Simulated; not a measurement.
# Rh3BGd, PBE: a self-consistent calculation at fixed positions

Program: an electronic-structure code (development build), plane waves with its own PAW datasets. The cell matches entry 1511167 of the Crystallography Open Database, at 0.973 times its volume per atom.

## Input

Lengths are in Å, energies in eV and positions fractional. Keys for the starting density, mixing and convergence are left out.

```yaml
crystal:
  lattice:
    - [4.145363, 0.0, 0.0]
    - [0.0, 4.145363, 0.0]
    - [0.0, 0.0, 4.145363]
  atoms:
    - { symbol: Rh, position: [0.0, 0.5, 0.5] }
    - { symbol: Rh, position: [0.5, 0.0, 0.5] }
    - { symbol: Rh, position: [0.5, 0.5, 0.0] }
    - { symbol: B, position: [0.5, 0.5, 0.5] }
    - { symbol: Gd, position: [0.0, 0.0, 0.0] }
kpoints:
  mp_grid: { grid: [4, 4, 4], shift: [0.5, 0.5, 0.5] }
magnetization:
  spin_polarized: false
scf:
  occupations: { method: fermi_dirac }
  lower_state_search: "off"
hamiltonian:
  pseudopotentials: { kind: paw }
  xc: pbe
basis:
  ecutwfc: 420
```

## Result

- Free energy: -28692.9839 eV per cell, -5738.5968 eV per atom (its zero depends on the PAW datasets)
- Energy extrapolated to zero smearing: -28692.5049 eV per cell
- Valence electrons: 72
- k-points at the start of the run: 4
- Spin: not polarised

Electrons near each atom are the smooth valence density's integral over a sphere (radii in Å: Rh 1.40, B 1.15, Gd 1.40). The spheres may overlap, only waves up to 11 Å⁻¹ are summed, and the values aren't ionic charges.

| Atom | Electrons |
|---|---|
| Rh 1 | 16.54 |
| Rh 2 | 16.54 |
| Rh 3 | 16.54 |
| B 4 | 3.53 |
| Gd 5 | 16.02 |

Long-wave Fourier components of the smooth valence density, as its integral over the cell times exp(-iG·r), in electrons:

| h k l | d, Å | Re | Im |
|---|---|---|---|
| 0 0 1 | 4.145 | -1.98 | 0.00 |
| 0 1 0 | 4.145 | -1.98 | 0.00 |
| 1 0 0 | 4.145 | -1.98 | 0.00 |
| 0 1 1 | 2.931 | 1.08 | 0.00 |
| 0 1 -1 | 2.931 | 1.08 | 0.00 |
| 1 0 1 | 2.931 | 1.08 | 0.00 |
| 1 0 -1 | 2.931 | 1.08 | 0.00 |
| 1 1 0 | 2.931 | 1.08 | 0.00 |
| 1 -1 0 | 2.931 | 1.08 | 0.00 |
| 1 1 1 | 2.393 | 33.0 | 0.00 |
| 1 1 -1 | 2.393 | 33.0 | 0.00 |
| 1 -1 1 | 2.393 | 33.0 | 0.00 |
| 1 -1 -1 | 2.393 | 33.0 | 0.00 |
| 0 0 2 | 2.073 | 28.5 | 0.00 |

This state isn't known to be the ground state.
